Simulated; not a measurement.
# Ga2S4Tl2, PBE: a self-consistent calculation at fixed positions

Program: an electronic-structure code (development build), plane waves with its own PAW datasets. The cell is a known structure type with other elements put in, then strained and with its atoms displaced. It was generated, and needn't be a real material.

## Input

Lengths are in Å, energies in eV and positions fractional. Keys for the starting density, mixing and convergence are left out.

```yaml
crystal:
  lattice:
    - [-0.095618, -0.045175, 6.367514]
    - [4.017054, -3.929114, 3.152789]
    - [4.190415, 4.006857, -3.270191]
  atoms:
    - { symbol: Ga, position: [0.774941, 0.486562, 0.51165] }
    - { symbol: Ga, position: [0.242834, 0.490561, 0.49139] }
    - { symbol: S, position: [0.675643, 0.481525, 0.835708] }
    - { symbol: S, position: [0.18732, 0.141933, 0.531276] }
    - { symbol: S, position: [0.356339, 0.478765, 0.177393] }
    - { symbol: S, position: [0.819876, 0.842393, 0.49412] }
    - { symbol: Tl, position: [0.230255, 0.003534, 0.985514] }
    - { symbol: Tl, position: [0.736024, 0.006336, 0.004767] }
kpoints:
  mp_grid: { grid: [4, 3, 3], shift: [0.5, 0.5, 0.5] }
magnetization:
  spin_polarized: false
scf:
  occupations: { method: fermi_dirac }
  lower_state_search: "off"
hamiltonian:
  pseudopotentials: { kind: paw }
  xc: pbe
basis:
  ecutwfc: 420
```

## Result

- Free energy: -34066.3352 eV per cell, -4258.2919 eV per atom (its zero depends on the PAW datasets)
- Energy extrapolated to zero smearing: -34066.3348 eV per cell
- Valence electrons: 76
- k-points at the start of the run: 18
- Spin: not polarised

Electrons near each atom are the smooth valence density's integral over a sphere (radii in Å: Ga 1.40, S 1.32, Tl 1.40). The spheres may overlap, only waves up to 11 Å⁻¹ are summed, and the values aren't ionic charges.

| Atom | Electrons |
|---|---|
| Ga 1 | 11.85 |
| Ga 2 | 11.77 |
| S 3 | 5.17 |
| S 4 | 5.19 |
| S 5 | 5.18 |
| S 6 | 5.16 |
| Tl 7 | 11.15 |
| Tl 8 | 11.14 |

Long-wave Fourier components of the smooth valence density, as the integral over the cell of the density times exp(-iG·r), in electrons:

| h k l | d, Å | Re | Im |
|---|---|---|---|
| 0 0 1 | 5.741 | -6.56 | 1.44 |
| 0 1 0 | 5.633 | -5.49 | -3.17 |
| 1 0 -1 | 5.101 | -1.87 | -0.58 |
| 1 1 -1 | 4.987 | -1.00 | 0.07 |
| 1 1 0 | 4.959 | -1.11 | 0.01 |
| 1 0 0 | 4.921 | 1.38 | 0.34 |
| 0 1 1 | 4.102 | 31.0 | 1.07 |
| 0 1 -1 | 3.945 | 29.2 | -0.58 |
| 1 0 -2 | 3.224 | 7.48 | 0.33 |
| 2 1 -1 | 3.183 | -21.2 | -1.34 |
| 1 -1 -1 | 3.167 | -8.28 | 0.28 |
| 1 1 -2 | 3.155 | -7.97 | -0.94 |
| 1 1 1 | 3.134 | 13.0 | -0.12 |
| 1 2 0 | 3.115 | -6.57 | -0.72 |

This state isn't known to be the ground state.
